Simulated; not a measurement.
# O12In4Ag4C4H2Li2, a composed functional: a self-consistent calculation at fixed positions

Program: an electronic-structure code (development build), plane waves with its own PAW datasets. The cell is a stack of two films. It was generated, and needn't be a real material.

## Input

Lengths are in Å, energies in eV and positions fractional. Keys for the starting density, mixing and convergence are left out.

```yaml
crystal:
  lattice:
    - [3.448401, -0.046327, 0.032192]
    - [1.232786, -10.29183, -0.063609]
    - [0.107022, 0.080155, 10.83428]
  atoms:
    - { symbol: O, position: [0.699015, 0.394027, 0.042799] }
    - { symbol: O, position: [0.194127, 0.340547, 0.370721] }
    - { symbol: O, position: [0.96583, 0.867068, 0.094807] }
    - { symbol: O, position: [0.4857, 0.837754, 0.414611] }
    - { symbol: O, position: [0.565171, 0.693042, 0.14927] }
    - { symbol: O, position: [0.036574, 0.644835, 0.475019] }
    - { symbol: O, position: [0.796543, 0.185147, 0.199377] }
    - { symbol: O, position: [0.319539, 0.136704, 0.532863] }
    - { symbol: In, position: [0.274549, 0.284852, 0.123926] }
    - { symbol: In, position: [0.7669, 0.242417, 0.447168] }
    - { symbol: In, position: [0.00367, 0.764031, 0.283423] }
    - { symbol: In, position: [0.519743, 0.705874, 0.610628] }
    - { symbol: Ag, position: [0.615199, 0.547, 0.094821] }
    - { symbol: Ag, position: [0.135287, 0.497171, 0.419635] }
    - { symbol: Ag, position: [0.870979, 0.032042, 0.146405] }
    - { symbol: Ag, position: [0.385193, 0.981257, 0.480231] }
    - { symbol: O, position: [0.307217, 0.871938, 0.763777] }
    - { symbol: O, position: [0.632371, 0.47405, 0.876566] }
    - { symbol: O, position: [0.148969, 0.864269, 0.902436] }
    - { symbol: O, position: [0.778358, 0.491198, 0.729378] }
    - { symbol: C, position: [0.268498, 0.944708, 0.842475] }
    - { symbol: C, position: [0.640975, 0.413875, 0.799219] }
    - { symbol: C, position: [0.39863, 0.126783, 0.852518] }
    - { symbol: C, position: [0.51857, 0.226858, 0.796064] }
    - { symbol: H, position: [0.421485, 0.164203, 0.917071] }
    - { symbol: H, position: [0.532779, 0.175545, 0.716476] }
    - { symbol: Li, position: [0.832919, 0.749738, 0.730041] }
    - { symbol: Li, position: [0.095637, 0.596808, 0.917274] }
kpoints:
  mp_grid: { grid: [5, 2, 2], shift: [0.5, 0.5, 0.5] }
magnetization:
  spin_polarized: false
scf:
  occupations: { method: fermi_dirac }
  lower_state_search: "off"
hamiltonian:
  pseudopotentials: { kind: paw }
  xc: { exchange: { slater: 0.45, pbe: 0.55 }, correlation: pbe }
basis:
  ecutwfc: 420
```

## Result

- Free energy: -60130.5806 eV per cell, -2147.5207 eV per atom (its zero depends on the PAW datasets)
- Energy extrapolated to zero smearing: -60130.4322 eV per cell
- Valence electrons: 224
- k-points at the start of the run: 10
- Spin: not polarised

Electrons near each atom are the smooth valence density's integral over a sphere (radii in Å: O 0.95, In 1.40, Ag 1.40, C 1.06, H 0.66, Li 1.40). The spheres may overlap, only waves up to 11 Å⁻¹ are summed, and the values aren't ionic charges.

| Atom | Electrons |
|---|---|
| O 1 | 5.85 |
| O 2 | 5.85 |
| O 3 | 5.56 |
| O 4 | 5.87 |
| O 5 | 5.87 |
| O 6 | 5.89 |
| O 7 | 5.86 |
| O 8 | 5.79 |
| In 9 | 11.46 |
| In 10 | 11.44 |
| In 11 | 11.28 |
| In 12 | 11.61 |
| Ag 13 | 20.11 |
| Ag 14 | 19.87 |
| Ag 15 | 19.40 |
| Ag 16 | 19.82 |
| O 17 | 6.28 |
| O 18 | 6.44 |
| O 19 | 6.07 |
| O 20 | 5.99 |
| C 21 | 6.26 |
| C 22 | 6.47 |
| C 23 | 4.59 |
| C 24 | 4.38 |
| H 25 | 1.35 |
| H 26 | 0.97 |
| Li 27 | 4.14 |
| Li 28 | 2.62 |

Long-wave Fourier components of the smooth valence density, as its integral over the cell times exp(-iG·r), in electrons:

| h k l | d, Å | Re | Im |
|---|---|---|---|
| 0 0 1 | 10.832 | -9.67 | -36.8 |
| 0 1 0 | 10.274 | -5.81 | 7.31 |
| 0 1 -1 | 7.510 | 0.86 | -5.64 |
| 0 1 1 | 7.399 | -13.9 | -6.42 |
| 0 0 2 | 5.416 | 22.8 | -8.58 |
| 0 2 0 | 5.137 | 15.4 | 0.96 |
| 0 1 -2 | 4.821 | -8.70 | -0.35 |
| 0 1 2 | 4.762 | 0.48 | -12.7 |
| 0 2 -1 | 4.668 | 14.6 | 3.94 |
| 0 2 1 | 4.615 | 2.97 | 5.44 |
| 0 2 -2 | 3.755 | 48.7 | -7.88 |
| 0 2 2 | 3.700 | -4.69 | 0.78 |
| 0 0 3 | 3.611 | -53.4 | -54.4 |
| 0 3 0 | 3.425 | -11.3 | 7.82 |

This state isn't known to be the ground state.
